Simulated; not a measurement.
# Ga3LaPd2, r2SCAN with spin-orbit coupling: a self-consistent calculation at fixed positions

Program: an electronic-structure code (development build), plane waves with its own PAW datasets. The cell matches entry 1527127 of the Crystallography Open Database, at 1.003 times its volume per atom.

## Input

Lengths are in Å, energies in eV and positions fractional. Keys for the starting density, mixing and convergence are left out.

```yaml
crystal:
  lattice:
    - [5.449675, 0.0, 0.0]
    - [-2.724838, 4.719558, 0.0]
    - [0.0, 0.0, 4.280379]
  atoms:
    - { symbol: Ga, position: [0.5, 0.0, 0.5] }
    - { symbol: Ga, position: [0.5, 0.5, 0.5] }
    - { symbol: Ga, position: [0.0, 0.5, 0.5] }
    - { symbol: La, position: [0.0, 0.0, 0.0] }
    - { symbol: Pd, position: [0.3333, 0.6667, 0.0], spin: 1, spin_axis: [0.0, 0.0, 1.0] }
    - { symbol: Pd, position: [0.6666, 0.3333, 0.0], spin: -1, spin_axis: [0.0, 0.0, 1.0] }
kpoints:
  mp_grid: { grid: [4, 4, 4], shift: [0.0, 0.0, 0.5] }
magnetization:
  noncollinear: true
  spin_orbit: true
scf:
  occupations: { method: fermi_dirac, width: 0.0236 }
hamiltonian:
  pseudopotentials: { kind: paw_fr }
  xc: r2scan
basis:
  ecutwfc: 500
```

## Result

- Free energy: -31575.7599 eV per cell, -5262.6266 eV per atom (its zero depends on the PAW datasets)
- Energy extrapolated to zero smearing: -31575.7554 eV per cell
- Valence electrons: 86
- k-points at the start of the run: 20
- Spin: spinor wavefunctions, with every site's spin moment under 0.01 μB

Electrons near each atom are the smooth valence density's integral over a sphere (radii in Å: Ga 1.40, La 1.40, Pd 1.40). The spheres may overlap, only waves up to 11 Å⁻¹ are summed, and the values aren't ionic charges.

| Atom | Electrons |
|---|---|
| Ga 1 | 12.17 |
| Ga 2 | 12.18 |
| Ga 3 | 12.18 |
| La 4 | 8.14 |
| Pd 5 | 17.47 |
| Pd 6 | 17.47 |

Long-wave Fourier components of the smooth valence density, as its integral over the cell times exp(-iG·r), in electrons:

| h k l | d, Å | Re | Im |
|---|---|---|---|
| 0 1 0 | 4.720 | -19.0 | 0.00 |
| 1 -1 0 | 4.720 | -19.0 | 0.00 |
| 1 0 0 | 4.720 | -19.0 | 0.00 |
| 0 0 1 | 4.280 | 3.29 | 0.00 |
| 0 1 1 | 3.171 | 1.50 | 0.00 |
| 0 1 -1 | 3.171 | 1.50 | 0.00 |
| 1 -1 1 | 3.171 | 1.49 | 0.00 |
| 1 -1 -1 | 3.171 | 1.49 | 0.00 |
| 1 0 1 | 3.171 | 1.49 | 0.00 |
| 1 0 -1 | 3.171 | 1.49 | 0.00 |
| 1 1 0 | 2.725 | 16.1 | 0.01 |
| 1 -2 0 | 2.725 | 16.1 | 0.01 |
| 2 -1 0 | 2.725 | 16.1 | 0.01 |
| 0 2 0 | 2.360 | 16.5 | 0.00 |

This state isn't known to be the ground state.
